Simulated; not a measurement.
# CuNiSb2, PBE: a self-consistent calculation at fixed positions

Program: an electronic-structure code (development build), plane waves with its own PAW datasets. The cell is strained, with displaced atoms. It was generated, and needn't be a real material.

## Input

Lengths are in Å, energies in eV and positions fractional. Keys for the starting density, mixing and convergence are left out.

```yaml
crystal:
  lattice:
    - [4.077582, -0.008118, 0.007207]
    - [-2.045821, 3.552582, 0.017]
    - [0.009141, 0.030175, 5.152171]
  atoms:
    - { symbol: Cu, position: [0.022339, 0.96772, 0.00763] }
    - { symbol: Ni, position: [0.024729, 0.066247, 0.498684] }
    - { symbol: Sb, position: [0.249698, 0.60669, 0.293798] }
    - { symbol: Sb, position: [0.786434, 0.349765, 0.743281] }
kpoints:
  mp_grid: { grid: [5, 5, 4], shift: [0.0, 0.5, 0.0] }
magnetization:
  spin_polarized: false
scf:
  occupations: { method: fermi_dirac }
  lower_state_search: "off"
hamiltonian:
  pseudopotentials: { kind: paw }
  xc: pbe
basis:
  ecutwfc: 420
```

## Result

- Free energy: -25432.8698 eV per cell, -6358.2175 eV per atom (its zero depends on the PAW datasets)
- Energy extrapolated to zero smearing: -25432.8385 eV per cell
- Valence electrons: 67
- k-points at the start of the run: 51
- Spin: not polarised

Electrons near each atom are the smooth valence density's integral over a sphere (radii in Å: Cu 1.40, Ni 1.38, Sb 1.40). The spheres may overlap, only waves up to 11 Å⁻¹ are summed, and the values aren't ionic charges.

| Atom | Electrons |
|---|---|
| Cu 1 | 18.66 |
| Ni 2 | 18.19 |
| Sb 3 | 13.38 |
| Sb 4 | 13.31 |

Long-wave Fourier components of the smooth valence density, as the integral over the cell of the density times exp(-iG·r), in electrons:

| h k l | d, Å | Re | Im |
|---|---|---|---|
| 0 0 1 | 5.152 | -2.90 | -0.52 |
| 0 1 0 | 3.548 | 14.9 | -4.73 |
| 1 -1 0 | 3.542 | 13.3 | 2.54 |
| 1 0 0 | 3.529 | 32.1 | -4.69 |
| 0 1 1 | 2.938 | 16.2 | 7.93 |
| 1 0 1 | 2.924 | -16.1 | 3.24 |
| 1 -1 -1 | 2.922 | -7.36 | -6.55 |
| 1 -1 1 | 2.915 | 12.0 | -13.6 |
| 0 1 -1 | 2.906 | -8.41 | 6.58 |
| 1 0 -1 | 2.900 | 17.6 | 0.92 |
| 0 0 2 | 2.576 | 11.7 | 2.33 |
| 0 1 2 | 2.096 | 27.0 | -3.57 |
| 1 0 2 | 2.090 | 24.6 | -5.10 |
| 1 -1 -2 | 2.086 | 33.4 | -0.43 |

This state isn't known to be the ground state. Spin polarisation was switched off, and a magnetic state may lie much lower.
